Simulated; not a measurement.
# ZnNi4Tb, PBE: a self-consistent calculation at fixed positions

Program: an electronic-structure code (development build), plane waves with its own PAW datasets. The cell is disordered. It was generated, and needn't be a real material.

## Input

Lengths are in Å, energies in eV and positions fractional. Keys for the starting density, mixing and convergence are left out.

```yaml
crystal:
  lattice:
    - [4.31877, 0.128511, 0.047906]
    - [0.030159, 5.194232, -0.065988]
    - [0.267264, 0.082237, 4.210956]
  atoms:
    - { symbol: Zn, position: [0.115264, 0.9118, 0.10857] }
    - { symbol: Ni, position: [0.51914, 0.081079, 0.790756] }
    - { symbol: Ni, position: [0.630866, 0.731515, 0.118855] }
    - { symbol: Ni, position: [0.864507, 0.317177, 0.071824] }
    - { symbol: Ni, position: [0.029381, 0.084923, 0.605425] }
    - { symbol: Tb, position: [0.277979, 0.563213, 0.640936] }
kpoints:
  mp_grid: { grid: [4, 4, 4], shift: [0.0, 0.5, 0.0] }
magnetization:
  spin_polarized: false
scf:
  occupations: { method: fermi_dirac }
  lower_state_search: "off"
hamiltonian:
  pseudopotentials: { kind: paw }
  xc: pbe
basis:
  ecutwfc: 420
```

## Result

- Free energy: -36615.3546 eV per cell, -6102.5591 eV per atom (its zero depends on the PAW datasets)
- Energy extrapolated to zero smearing: -36614.8543 eV per cell
- Valence electrons: 103
- k-points at the start of the run: 32
- Spin: not polarised

Electrons near each atom are the smooth valence density's integral over a sphere (radii in Å: Zn 1.40, Ni 1.38, Tb 1.40). The spheres may overlap, only waves up to 11 Å⁻¹ are summed, and the values aren't ionic charges.

| Atom | Electrons |
|---|---|
| Zn 1 | 11.86 |
| Ni 2 | 17.81 |
| Ni 3 | 17.70 |
| Ni 4 | 17.63 |
| Ni 5 | 17.90 |
| Tb 6 | 16.94 |

Long-wave Fourier components of the smooth valence density, as its integral over the cell times exp(-iG·r), in electrons:

| h k l | d, Å | Re | Im |
|---|---|---|---|
| 0 1 0 | 5.191 | 14.1 | -3.30 |
| 1 0 0 | 4.306 | 4.37 | 1.25 |
| 0 0 1 | 4.208 | 15.6 | 12.1 |
| 1 1 0 | 3.373 | 11.5 | -15.9 |
| 0 1 1 | 3.276 | 14.3 | 12.7 |
| 0 1 -1 | 3.262 | -14.2 | -6.34 |
| 1 -1 0 | 3.259 | -2.09 | 15.5 |
| 1 0 1 | 3.129 | 10.3 | 14.2 |
| 1 0 -1 | 2.903 | -22.6 | 29.2 |
| 1 1 1 | 2.715 | -30.9 | -17.1 |
| 1 -1 1 | 2.646 | -16.5 | -16.9 |
| 0 2 0 | 2.596 | 2.68 | -15.7 |
| 1 1 -1 | 2.556 | 11.9 | -14.0 |
| 1 -1 -1 | 2.512 | -8.59 | 0.93 |

This state isn't known to be the ground state.
